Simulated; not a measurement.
# Yb2Br4, HSE06: a self-consistent calculation at fixed positions

Program: an electronic-structure code (development build), plane waves with its own PAW datasets. The cell matches entry 1534245 of the Crystallography Open Database, at 1.048 times its volume per atom.

## Input

Lengths are in Å, energies in eV and positions fractional. Keys for the starting density, mixing and convergence are left out.

```yaml
crystal:
  lattice:
    - [6.735397, 0.0, 0.0]
    - [0.0, 7.040166, 0.0]
    - [0.0, 0.0, 4.43947]
  atoms:
    - { symbol: Yb, position: [0.0, 0.0, 0.0] }
    - { symbol: Yb, position: [0.5, 0.5, 0.5] }
    - { symbol: Br, position: [0.2636, 0.3417, 0.0] }
    - { symbol: Br, position: [0.7364, 0.6583, 0.0] }
    - { symbol: Br, position: [0.7636, 0.1583, 0.5] }
    - { symbol: Br, position: [0.2364, 0.8417, 0.5] }
kpoints:
  mp_grid: { grid: [2, 2, 2], shift: [0, 0, 0] }
magnetization:
  spin_polarized: false
scf:
  occupations: { method: fermi_dirac, width: 0.0675 }
hamiltonian:
  pseudopotentials: { kind: paw }
  xc: hse06
basis:
  ecutwfc: 420
```

## Result

The hybrid ran on the mesh above. Its free energy and density were then corrected to a 3×3×4 mesh, by adding the change that a PBE run showed between the two meshes.

- Free energy: -38740.5760 eV per cell, -6456.7627 eV per atom (its zero depends on the PAW datasets)
- Valence electrons: 76
- k-points at the start of the run: 8
- Spin: not polarised

Electrons near each atom are the smooth valence density's integral over a sphere (radii in Å: Yb 1.40, Br 1.40). The spheres may overlap, only waves up to 11 Å⁻¹ are summed, and the values aren't ionic charges.

| Atom | Electrons |
|---|---|
| Yb 1 | 22.03 |
| Yb 2 | 22.03 |
| Br 3 | 6.15 |
| Br 4 | 6.15 |
| Br 5 | 6.15 |
| Br 6 | 6.15 |

Long-wave Fourier components of the smooth valence density, as its integral over the cell times exp(-iG·r), in electrons:

| h k l | d, Å | Re | Im |
|---|---|---|---|
| 1 1 0 | 4.867 | 41.2 | 0.00 |
| 1 -1 0 | 4.867 | 41.2 | 0.00 |
| 0 1 1 | 3.755 | 28.1 | 0.00 |
| 0 1 -1 | 3.755 | 28.1 | 0.00 |
| 1 0 1 | 3.707 | 35.3 | 0.00 |
| 1 0 -1 | 3.707 | 35.3 | 0.00 |
| 0 2 0 | 3.520 | 30.0 | 0.00 |
| 2 0 0 | 3.368 | 21.5 | 0.00 |
| 1 1 1 | 3.280 | -11.3 | 0.00 |
| 1 1 -1 | 3.280 | -11.3 | 0.00 |
| 1 -1 1 | 3.280 | 11.3 | 0.00 |
| 1 -1 -1 | 3.280 | 11.3 | 0.00 |
| 1 2 0 | 3.120 | 11.3 | 0.00 |
| 1 -2 0 | 3.120 | -11.3 | 0.00 |

This state isn't known to be the ground state.
